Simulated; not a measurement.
# Cl8Tl2PbHg2, a composed functional: a self-consistent calculation at fixed positions

Program: an electronic-structure code (development build), plane waves with its own PAW datasets. The cell is a known structure type with other elements put in, at an estimated volume. It was generated, and needn't be a real material.

## Input

Lengths are in Å, energies in eV and positions fractional. Keys for the starting density, mixing and convergence are left out.

```yaml
crystal:
  lattice:
    - [5.706384, 3.380221, 0.0]
    - [5.706384, -3.380221, 0.0]
    - [3.241947, 0.0, -9.247195]
  atoms:
    - { symbol: Cl, position: [0.9177, 0.9177, 0.695] }
    - { symbol: Cl, position: [0.0823, 0.0823, 0.305] }
    - { symbol: Tl, position: [0.3982, 0.3982, 0.8356] }
    - { symbol: Tl, position: [0.6018, 0.6018, 0.1644] }
    - { symbol: Pb, position: [0.0, 0.0, 0.0] }
    - { symbol: Cl, position: [0.3494, 0.3494, 0.494] }
    - { symbol: Cl, position: [0.6506, 0.6506, 0.506] }
    - { symbol: Hg, position: [0.134, 0.134, 0.5993] }
    - { symbol: Hg, position: [0.866, 0.866, 0.4007] }
    - { symbol: Cl, position: [0.8965, 0.3759, 0.8711] }
    - { symbol: Cl, position: [0.6241, 0.1035, 0.1289] }
    - { symbol: Cl, position: [0.1035, 0.6241, 0.1289] }
    - { symbol: Cl, position: [0.3759, 0.8965, 0.8711] }
kpoints:
  mp_grid: { grid: [3, 3, 2], shift: [0.5, 0.5, 0.0] }
magnetization:
  spin_polarized: false
scf:
  occupations: { method: fermi_dirac, width: 0.0519 }
  lower_state_search: "off"
hamiltonian:
  pseudopotentials: { kind: paw }
  xc: { exchange: { rpbe: 0.37, pbe: 0.63 }, correlation: pbesol }
basis:
  ecutwfc: 420
```

## Result

- Free energy: -71206.0897 eV per cell, -5477.3915 eV per atom (its zero depends on the PAW datasets)
- Energy extrapolated to zero smearing: -71206.0762 eV per cell
- Valence electrons: 136
- k-points at the start of the run: 8
- Spin: not polarised

Electrons near each atom are the smooth valence density's integral over a sphere (radii in Å: Cl 1.28, Tl 1.40, Pb 1.40, Hg 1.40). The spheres may overlap, only waves up to 11 Å⁻¹ are summed, and the values aren't ionic charges.

| Atom | Electrons |
|---|---|
| Cl 1 | 6.21 |
| Cl 2 | 6.21 |
| Tl 3 | 11.10 |
| Tl 4 | 11.10 |
| Pb 5 | 12.51 |
| Cl 6 | 6.21 |
| Cl 7 | 6.21 |
| Hg 8 | 18.57 |
| Hg 9 | 18.57 |
| Cl 10 | 6.35 |
| Cl 11 | 6.35 |
| Cl 12 | 6.35 |
| Cl 13 | 6.35 |

Long-wave Fourier components of the smooth valence density, as its integral over the cell times exp(-iG·r), in electrons:

| h k l | d, Å | Re | Im |
|---|---|---|---|
| 0 0 1 | 9.247 | -4.92 | 0.00 |
| 1 0 0 | 5.726 | 21.6 | 0.00 |
| 0 1 0 | 5.726 | 21.6 | 0.00 |
| 1 1 1 | 5.514 | 27.2 | 0.00 |
| 1 1 0 | 5.385 | 12.1 | 0.00 |
| 1 0 1 | 5.304 | 8.67 | 0.00 |
| 0 1 1 | 5.304 | 8.67 | 0.00 |
| 0 0 2 | 4.624 | 12.7 | 0.00 |
| 0 1 -1 | 4.525 | -30.3 | 0.00 |
| 1 0 -1 | 4.525 | -30.3 | 0.00 |
| 1 1 2 | 4.276 | -20.4 | 0.00 |
| 1 1 -1 | 4.101 | 5.02 | 0.00 |
| 1 0 2 | 3.953 | 3.07 | 0.00 |
| 0 1 2 | 3.953 | 3.07 | 0.00 |

This state isn't known to be the ground state.
